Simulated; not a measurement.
# Ni5La2B4, a composed functional: a self-consistent calculation at fixed positions

Program: an electronic-structure code (development build), plane waves with its own PAW datasets. The cell is strained, with displaced atoms. It was generated, and needn't be a real material.

## Input

Lengths are in Å, energies in eV and positions fractional. Keys for the starting density, mixing and convergence are left out.

```yaml
crystal:
  lattice:
    - [0.038694, 5.575869, -0.05543]
    - [5.016529, -2.752778, -0.012114]
    - [1.270677, 2.85416, -5.838247]
  atoms:
    - { symbol: Ni, position: [0.452336, 0.305178, 0.870156] }
    - { symbol: Ni, position: [0.048405, 0.71772, 0.10854] }
    - { symbol: Ni, position: [0.552589, 0.707836, 0.143524] }
    - { symbol: Ni, position: [0.987341, 0.308481, 0.870547] }
    - { symbol: La, position: [0.084318, 0.853946, 0.673451] }
    - { symbol: La, position: [0.916356, 0.179831, 0.366819] }
    - { symbol: B, position: [0.390129, 0.577527, 0.819505] }
    - { symbol: B, position: [0.63207, 0.416434, 0.155693] }
    - { symbol: B, position: [0.48318, 0.077141, 0.130994] }
    - { symbol: B, position: [0.545605, 0.934148, 0.870089] }
    - { symbol: Ni, position: [0.478592, 0.472327, 0.509672] }
kpoints:
  mp_grid: { grid: [4, 4, 3], shift: [0.0, 0.0, 0.0] }
magnetization:
  spin_polarized: false
scf:
  occupations: { method: methfessel_paxton, width: 0.0526 }
  lower_state_search: "off"
hamiltonian:
  pseudopotentials: { kind: paw }
  xc: { exchange: b88, correlation: pbe }
basis:
  ecutwfc: 420
```

## Result

- Free energy: -42417.5407 eV per cell, -3856.1401 eV per atom (its zero depends on the PAW datasets)
- Energy extrapolated to zero smearing: -42417.5410 eV per cell
- Valence electrons: 124
- k-points at the start of the run: 26
- Spin: not polarised

Electrons near each atom are the smooth valence density's integral over a sphere (radii in Å: Ni 1.38, La 1.40, B 1.15). The spheres may overlap, only waves up to 11 Å⁻¹ are summed, and the values aren't ionic charges.

| Atom | Electrons |
|---|---|
| Ni 1 | 17.91 |
| Ni 2 | 17.73 |
| Ni 3 | 17.77 |
| Ni 4 | 17.91 |
| La 5 | 8.26 |
| La 6 | 8.17 |
| B 7 | 3.18 |
| B 8 | 3.04 |
| B 9 | 2.89 |
| B 10 | 2.84 |
| Ni 11 | 17.76 |

Long-wave Fourier components of the smooth valence density, as its integral over the cell times exp(-iG·r), in electrons:

| h k l | d, Å | Re | Im |
|---|---|---|---|
| 0 0 1 | 5.800 | 26.0 | 3.04 |
| 0 1 0 | 4.915 | -27.0 | -2.65 |
| 1 0 1 | 4.704 | 18.9 | 1.54 |
| 1 -1 0 | 4.608 | 17.9 | 0.37 |
| 1 -1 1 | 4.323 | -10.3 | 0.01 |
| 1 0 0 | 4.301 | -10.6 | -4.52 |
| 0 1 1 | 4.232 | 31.0 | 2.71 |
| 0 1 -1 | 3.401 | -29.9 | 6.95 |
| 1 0 2 | 3.231 | -8.89 | 0.51 |
| 1 -1 -1 | 3.160 | -17.4 | -3.64 |
| 0 0 2 | 2.900 | 7.05 | -0.63 |
| 1 -1 2 | 2.894 | -2.92 | -4.87 |
| 1 1 1 | 2.891 | -24.2 | -1.60 |
| 1 0 -1 | 2.858 | 2.35 | -2.40 |

This state isn't known to be the ground state.
